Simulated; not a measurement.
# Si4Ta4Ir4, r2SCAN: a self-consistent calculation at fixed positions

Program: an electronic-structure code (development build), plane waves with its own PAW datasets. The cell is strained, with displaced atoms. It was generated, and needn't be a real material.

## Input

Lengths are in Å, energies in eV and positions fractional. Keys for the starting density, mixing and convergence are left out.

```yaml
crystal:
  lattice:
    - [6.37365, 0.001353, -0.001847]
    - [0.000803, 3.781142, -0.000639]
    - [-0.002104, -0.001226, 7.265067]
  atoms:
    - { symbol: Si, position: [0.71949, 0.246442, 0.381353] }
    - { symbol: Si, position: [0.771669, 0.767558, 0.869866] }
    - { symbol: Si, position: [0.233417, 0.270483, 0.132273] }
    - { symbol: Si, position: [0.277689, 0.749141, 0.642475] }
    - { symbol: Ta, position: [0.982106, 0.25504, 0.670184] }
    - { symbol: Ta, position: [0.513453, 0.755215, 0.159121] }
    - { symbol: Ta, position: [0.468074, 0.235949, 0.842815] }
    - { symbol: Ta, position: [0.023156, 0.745381, 0.324488] }
    - { symbol: Ir, position: [0.343997, 0.240275, 0.431698] }
    - { symbol: Ir, position: [0.130064, 0.740843, 0.929982] }
    - { symbol: Ir, position: [0.859875, 0.256961, 0.062175] }
    - { symbol: Ir, position: [0.644071, 0.768422, 0.574072] }
kpoints:
  mp_grid: { grid: [3, 5, 3], shift: [0.0, 0.5, 0.5] }
magnetization:
  spin_polarized: false
scf:
  occupations: { method: gaussian, width: 0.0723 }
  lower_state_search: "off"
hamiltonian:
  pseudopotentials: { kind: paw }
  xc: r2scan
basis:
  ecutwfc: 500
```

## Result

- Free energy: -90138.1747 eV per cell, -7511.5146 eV per atom (its zero depends on the PAW datasets)
- Energy extrapolated to zero smearing: -90138.1719 eV per cell
- Valence electrons: 136
- k-points at the start of the run: 23
- Spin: not polarised

Electrons near each atom are the smooth valence density's integral over a sphere (radii in Å: Si 1.40, Ta 1.40, Ir 1.40). The spheres may overlap, only waves up to 11 Å⁻¹ are summed, and the values aren't ionic charges.

| Atom | Electrons |
|---|---|
| Si 1 | 4.17 |
| Si 2 | 4.48 |
| Si 3 | 4.44 |
| Si 4 | 4.35 |
| Ta 5 | 11.23 |
| Ta 6 | 11.22 |
| Ta 7 | 11.28 |
| Ta 8 | 11.16 |
| Ir 9 | 16.45 |
| Ir 10 | 16.57 |
| Ir 11 | 16.44 |
| Ir 12 | 16.48 |

Long-wave Fourier components of the smooth valence density, as the integral over the cell of the density times exp(-iG·r), in electrons:

| h k l | d, Å | Re | Im |
|---|---|---|---|
| 0 0 1 | 7.265 | 2.23 | 1.26 |
| 1 0 0 | 6.374 | 1.89 | -1.68 |
| 1 0 -1 | 4.793 | 13.7 | 0.51 |
| 1 0 1 | 4.790 | 11.1 | 0.88 |
| 0 1 0 | 3.781 | 1.42 | -0.05 |
| 0 0 2 | 3.632 | 14.6 | 0.06 |
| 0 1 -1 | 3.354 | -4.84 | -0.46 |
| 0 1 1 | 3.354 | 0.62 | 1.10 |
| 1 1 0 | 3.253 | -4.63 | 0.58 |
| 1 -1 0 | 3.251 | -1.78 | 1.03 |
| 2 0 0 | 3.187 | 12.8 | 0.52 |
| 1 0 -2 | 3.157 | -23.8 | -0.35 |
| 1 0 2 | 3.155 | 22.5 | 2.39 |
| 1 1 -1 | 2.969 | 23.6 | 1.86 |

This state isn't known to be the ground state.
